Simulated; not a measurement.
# Hg2Br2S2W3Al6, a composed functional: a self-consistent calculation at fixed positions

Program: an electronic-structure code (development build), plane waves with its own PAW datasets. The cell is a stack of two films. It was generated, and needn't be a real material.

## Input

Lengths are in Å, energies in eV and positions fractional. Keys for the starting density, mixing and convergence are left out.

```yaml
crystal:
  lattice:
    - [6.301562, 0.001979, 0.000837]
    - [0.001389, 4.424978, -0.002588]
    - [0.001723, -0.007589, 12.974379]
  atoms:
    - { symbol: Hg, position: [0.51352, 0.296052, 0.558981] }
    - { symbol: Hg, position: [0.411644, 0.804151, 0.301588] }
    - { symbol: Br, position: [0.174598, 0.26515, 0.44175] }
    - { symbol: Br, position: [0.705828, 0.827174, 0.416635] }
    - { symbol: S, position: [0.815803, 0.337269, 0.059195] }
    - { symbol: S, position: [0.100645, 0.822633, 0.221144] }
    - { symbol: W, position: [0.764304, 0.728189, 0.771862] }
    - { symbol: W, position: [0.433207, 0.191901, 0.774442] }
    - { symbol: W, position: [0.121419, 0.438656, 0.942117] }
    - { symbol: Al, position: [0.779907, 0.19273, 0.659695] }
    - { symbol: Al, position: [0.439341, 0.738543, 0.893603] }
    - { symbol: Al, position: [0.105809, 0.949718, 0.838229] }
    - { symbol: Al, position: [0.801909, 0.182664, 0.895316] }
    - { symbol: Al, position: [0.454075, 0.69708, 0.66203] }
    - { symbol: Al, position: [0.151313, 0.438251, 0.723856] }
kpoints:
  mp_grid: { grid: [3, 4, 2], shift: [0.5, 0.0, 0.0] }
magnetization:
  spin_polarized: false
scf:
  occupations: { method: gaussian, width: 0.2111 }
  lower_state_search: "off"
hamiltonian:
  pseudopotentials: { kind: paw }
  xc: { exchange: rpw86, correlation: pbe }
basis:
  ecutwfc: 420
```

## Result

- Free energy: -69911.8219 eV per cell, -4660.7881 eV per atom (its zero depends on the PAW datasets)
- Energy extrapolated to zero smearing: -69911.6944 eV per cell
- Valence electrons: 126
- k-points at the start of the run: 14
- Spin: not polarised

Electrons near each atom are the smooth valence density's integral over a sphere (radii in Å: Hg 1.40, Br 1.40, S 1.32, W 1.40, Al 1.40). The spheres may overlap, only waves up to 11 Å⁻¹ are summed, and the values aren't ionic charges.

| Atom | Electrons |
|---|---|
| Hg 1 | 18.95 |
| Hg 2 | 18.73 |
| Br 3 | 6.03 |
| Br 4 | 6.11 |
| S 5 | 5.26 |
| S 6 | 5.19 |
| W 7 | 12.64 |
| W 8 | 12.82 |
| W 9 | 12.40 |
| Al 10 | 2.72 |
| Al 11 | 2.50 |
| Al 12 | 2.97 |
| Al 13 | 2.74 |
| Al 14 | 2.82 |
| Al 15 | 2.78 |

Long-wave Fourier components of the smooth valence density, as its integral over the cell times exp(-iG·r), in electrons:

| h k l | d, Å | Re | Im |
|---|---|---|---|
| 0 0 1 | 12.974 | -11.0 | 19.6 |
| 0 0 2 | 6.487 | -13.1 | 18.9 |
| 1 0 0 | 6.302 | -26.6 | -7.40 |
| 1 0 1 | 5.669 | 16.2 | -4.72 |
| 1 0 -1 | 5.668 | 41.4 | 1.50 |
| 1 0 2 | 4.521 | 21.3 | 6.13 |
| 1 0 -2 | 4.519 | 0.33 | -1.69 |
| 0 1 0 | 4.425 | -4.44 | -3.82 |
| 0 0 3 | 4.325 | 0.18 | 6.10 |
| 0 1 -1 | 4.190 | -29.8 | 13.4 |
| 0 1 1 | 4.187 | 15.1 | -4.98 |
| 0 1 -2 | 3.658 | 0.35 | -34.1 |
| 0 1 2 | 3.654 | -33.2 | -25.7 |
| 1 1 0 | 3.622 | -14.3 | 5.33 |

This state isn't known to be the ground state.
